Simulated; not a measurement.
# BaPrO3, a composed functional: a self-consistent calculation at fixed positions

Program: an electronic-structure code (development build), plane waves with its own PAW datasets. The cell is a known structure type with other elements put in, at an estimated volume. It was generated, and needn't be a real material.

## Input

Lengths are in Å, energies in eV and positions fractional. Keys for the starting density, mixing and convergence are left out.

```yaml
crystal:
  lattice:
    - [4.5131009, 0.0, 0.0]
    - [0.0, 4.5131009, 0.0]
    - [0.0, 0.0, 4.5131009]
  atoms:
    - { symbol: Ba, position: [0.0, 0.0, 0.0] }
    - { symbol: Pr, position: [0.5, 0.5, 0.5], spin: 2.0 }
    - { symbol: O, position: [0.5, 0.5, 0.0] }
    - { symbol: O, position: [0.0, 0.5, 0.5] }
    - { symbol: O, position: [0.5, 0.0, 0.5] }
kpoints:
  mp_grid: { grid: [2, 2, 2], shift: [0, 0, 0] }
magnetization:
  spin_polarized: true
scf:
  occupations: { method: fermi_dirac, width: 0.0208 }
hamiltonian:
  pseudopotentials: { kind: paw }
  xc: { exchange: pbe, correlation: pbe, exx: { coeff: 0.249 } }
basis:
  ecutwfc: 420
```

## Result

The hybrid ran on the mesh above. Its free energy and density were then corrected to a 4×4×4 mesh, by adding the change that a PBE run showed between the two meshes.

- Free energy: -14598.6843 eV per cell, -2919.7369 eV per atom (its zero depends on the PAW datasets)
- Valence electrons: 41
- k-points at the start of the run: 4
- Spin: collinear
- Total spin moment of the cell: about 1.0 μB

Electrons near each atom are the smooth valence density's integral over a sphere (radii in Å: Ba 1.40, Pr 1.40, O 0.95). The spheres may overlap, only waves up to 11 Å⁻¹ are summed, and the values aren't ionic charges. The spin moments are the program's own, from other spheres that don't overlap.

| Atom | Electrons | Spin moment, μB |
|---|---|---|
| Ba 1 | 7.26 | 0.00 |
| Pr 2 | 10.52 | 1.08 |
| O 3 | 5.66 | -0.06 |
| O 4 | 5.66 | -0.06 |
| O 5 | 5.66 | -0.06 |

Long-wave Fourier components of the smooth valence density, as the integral over the cell of the density times exp(-iG·r), in electrons:

| h k l | d, Å | Re | Im |
|---|---|---|---|
| 0 0 1 | 4.513 | -8.10 | 0.00 |
| 0 1 0 | 4.513 | -8.10 | 0.00 |
| 1 0 0 | 4.513 | -8.10 | 0.00 |
| 0 1 1 | 3.191 | 4.97 | 0.00 |
| 0 1 -1 | 3.191 | 4.97 | 0.00 |
| 1 0 1 | 3.191 | 4.97 | 0.00 |
| 1 0 -1 | 3.191 | 4.97 | 0.00 |
| 1 1 0 | 3.191 | 4.97 | 0.00 |
| 1 -1 0 | 3.191 | 4.97 | 0.00 |
| 1 1 1 | 2.606 | 10.5 | 0.00 |
| 1 1 -1 | 2.606 | 10.5 | 0.00 |
| 1 -1 1 | 2.606 | 10.5 | 0.00 |
| 1 -1 -1 | 2.606 | 10.5 | 0.00 |
| 0 0 2 | 2.257 | 15.5 | 0.00 |

This state isn't known to be the ground state. The atoms' spin moments are those before the correction to the finer mesh. A hybrid can settle in a wrong state on a partly filled d or f shell, so these values are doubtful.
